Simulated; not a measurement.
# ZnCl, r2SCAN: a self-consistent calculation at fixed positions

Program: an electronic-structure code (development build), plane waves with its own PAW datasets. The cell is a known structure type with other elements put in, then strained and with its atoms displaced. It was generated, and needn't be a real material.

## Input

Lengths are in Å, energies in eV and positions fractional. Keys for the starting density, mixing and convergence are left out.

```yaml
crystal:
  lattice:
    - [3.513367, 0.027296, -0.01755]
    - [0.027296, 3.526976, -0.021485]
    - [-0.01755, -0.021485, 3.521985]
  atoms:
    - { symbol: Zn, position: [0.483876, 0.520158, 0.482296] }
    - { symbol: Cl, position: [0.014496, 0.01113, 0.99688] }
kpoints:
  mp_grid: { grid: [5, 5, 5], shift: [0.5, 0.0, 0.0] }
magnetization:
  spin_polarized: false
scf:
  occupations: { method: gaussian, width: 0.0186 }
  lower_state_search: "off"
hamiltonian:
  pseudopotentials: { kind: paw }
  xc: r2scan
basis:
  ecutwfc: 500
```

## Result

- Free energy: -4409.4453 eV per cell, -2204.7227 eV per atom (its zero depends on the PAW datasets)
- Energy extrapolated to zero smearing: -4409.4451 eV per cell
- Valence electrons: 19
- k-points at the start of the run: 63
- Spin: not polarised

Electrons near each atom are the smooth valence density's integral over a sphere (radii in Å: Zn 1.40, Cl 1.28). The spheres may overlap, only waves up to 11 Å⁻¹ are summed, and the values aren't ionic charges.

| Atom | Electrons |
|---|---|
| Zn 1 | 10.69 |
| Cl 2 | 6.14 |

Long-wave Fourier components of the smooth valence density, as its integral over the cell times exp(-iG·r), in electrons:

| h k l | d, Å | Re | Im |
|---|---|---|---|
| 0 1 0 | 3.526 | -4.73 | 0.84 |
| 0 0 1 | 3.522 | -4.74 | -0.92 |
| 1 0 0 | 3.513 | -4.76 | -1.30 |
| 1 1 0 | 2.508 | 10.1 | -0.61 |
| 0 1 -1 | 2.507 | 9.91 | -2.01 |
| 1 0 -1 | 2.499 | 10.1 | -0.36 |
| 0 1 1 | 2.477 | 10.0 | -0.24 |
| 1 0 1 | 2.475 | 9.82 | 1.40 |
| 1 -1 0 | 2.470 | 9.78 | 1.64 |
| 1 1 -1 | 2.058 | -5.11 | 0.64 |
| 1 1 1 | 2.028 | -5.13 | -0.76 |
| 1 -1 1 | 2.024 | -4.77 | -2.18 |
| 1 -1 -1 | 2.021 | -5.10 | -0.82 |
| 0 2 0 | 1.763 | 6.38 | -1.56 |

This state isn't known to be the ground state.
